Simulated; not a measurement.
# Ti2Pr2Ge2, PBEsol with spin-orbit coupling: a self-consistent calculation at fixed positions

Program: an electronic-structure code (development build), plane waves with its own PAW datasets. The cell matches entry 1526895 of the Crystallography Open Database, at 0.983 times its volume per atom.

## Input

Lengths are in Å, energies in eV and positions fractional. Keys for the starting density, mixing and convergence are left out.

```yaml
crystal:
  lattice:
    - [4.092894, 0.0, 0.0]
    - [0.0, 4.092894, 0.0]
    - [0.0, 0.0, 7.825907]
  atoms:
    - { symbol: Ti, position: [0.75, 0.25, 0.0], spin: 1, spin_axis: [0.0, 0.0, 1.0] }
    - { symbol: Ti, position: [0.25, 0.75, 0.0], spin: 1, spin_axis: [0.0, 0.0, 1.0] }
    - { symbol: Pr, position: [0.25, 0.25, 0.65], spin: 2, spin_axis: [0.0, 0.0, 1.0] }
    - { symbol: Pr, position: [0.75, 0.75, 0.35], spin: 2, spin_axis: [0.0, 0.0, 1.0] }
    - { symbol: Ge, position: [0.25, 0.25, 0.222] }
    - { symbol: Ge, position: [0.75, 0.75, 0.778] }
kpoints:
  mp_grid: { grid: [5, 5, 3], shift: [0.5, 0.5, 0.0] }
magnetization:
  noncollinear: true
  spin_orbit: true
scf:
  occupations: { method: fermi_dirac }
hamiltonian:
  pseudopotentials: { kind: paw_fr }
  xc: pbesol
basis:
  ecutwfc: 420
```

## Result

- Free energy: -27154.7953 eV per cell, -4525.7992 eV per atom (its zero depends on the PAW datasets)
- Energy extrapolated to zero smearing: -27154.4588 eV per cell
- Valence electrons: 78
- k-points at the start of the run: 12
- Spin: spinor wavefunctions
- Total spin moment of the cell: about (0.0, 0.0, 4.8) μB

Electrons near each atom are the smooth valence density's integral over a sphere (radii in Å: Ti 1.40, Pr 1.40, Ge 1.40). The spheres may overlap, only waves up to 11 Å⁻¹ are summed, and the values aren't ionic charges. The spin moments are the program's own, under a smooth weight round each atom that overlaps its neighbours', so an atom can show some of a neighbour's spin and they needn't add up to the total.

| Atom | Electrons | Spin moment (x, y, z), μB |
|---|---|---|
| Ti 1 | 10.96 | 0.00, 0.00, -0.06 |
| Ti 2 | 10.96 | 0.00, 0.00, -0.06 |
| Pr 3 | 10.47 | 0.00, 0.00, 1.92 |
| Pr 4 | 10.47 | 0.00, 0.00, 1.92 |
| Ge 5 | 13.18 | 0.00, 0.00, -0.01 |
| Ge 6 | 13.18 | 0.00, 0.00, -0.01 |

Long-wave Fourier components of the smooth valence density, as its integral over the cell times exp(-iG·r), in electrons:

| h k l | d, Å | Re | Im |
|---|---|---|---|
| 0 0 1 | 7.826 | 13.4 | 0.00 |
| 0 0 2 | 3.913 | -8.23 | 0.00 |
| 0 1 1 | 3.627 | -9.65 | 0.00 |
| 0 1 -1 | 3.627 | 9.65 | 0.00 |
| 1 0 1 | 3.627 | -9.65 | 0.00 |
| 1 0 -1 | 3.627 | 9.65 | 0.00 |
| 1 1 0 | 2.894 | -15.6 | 0.00 |
| 1 -1 0 | 2.894 | 15.6 | 0.00 |
| 0 1 2 | 2.828 | -16.1 | 0.00 |
| 0 1 -2 | 2.828 | 16.1 | 0.00 |
| 1 0 2 | 2.828 | -16.1 | 0.00 |
| 1 0 -2 | 2.828 | 16.1 | 0.00 |
| 1 1 1 | 2.714 | 15.8 | 0.00 |
| 1 1 -1 | 2.714 | 15.8 | 0.00 |

This state isn't known to be the ground state. An open f shell has many self-consistent states, and a run often ends in a higher one.
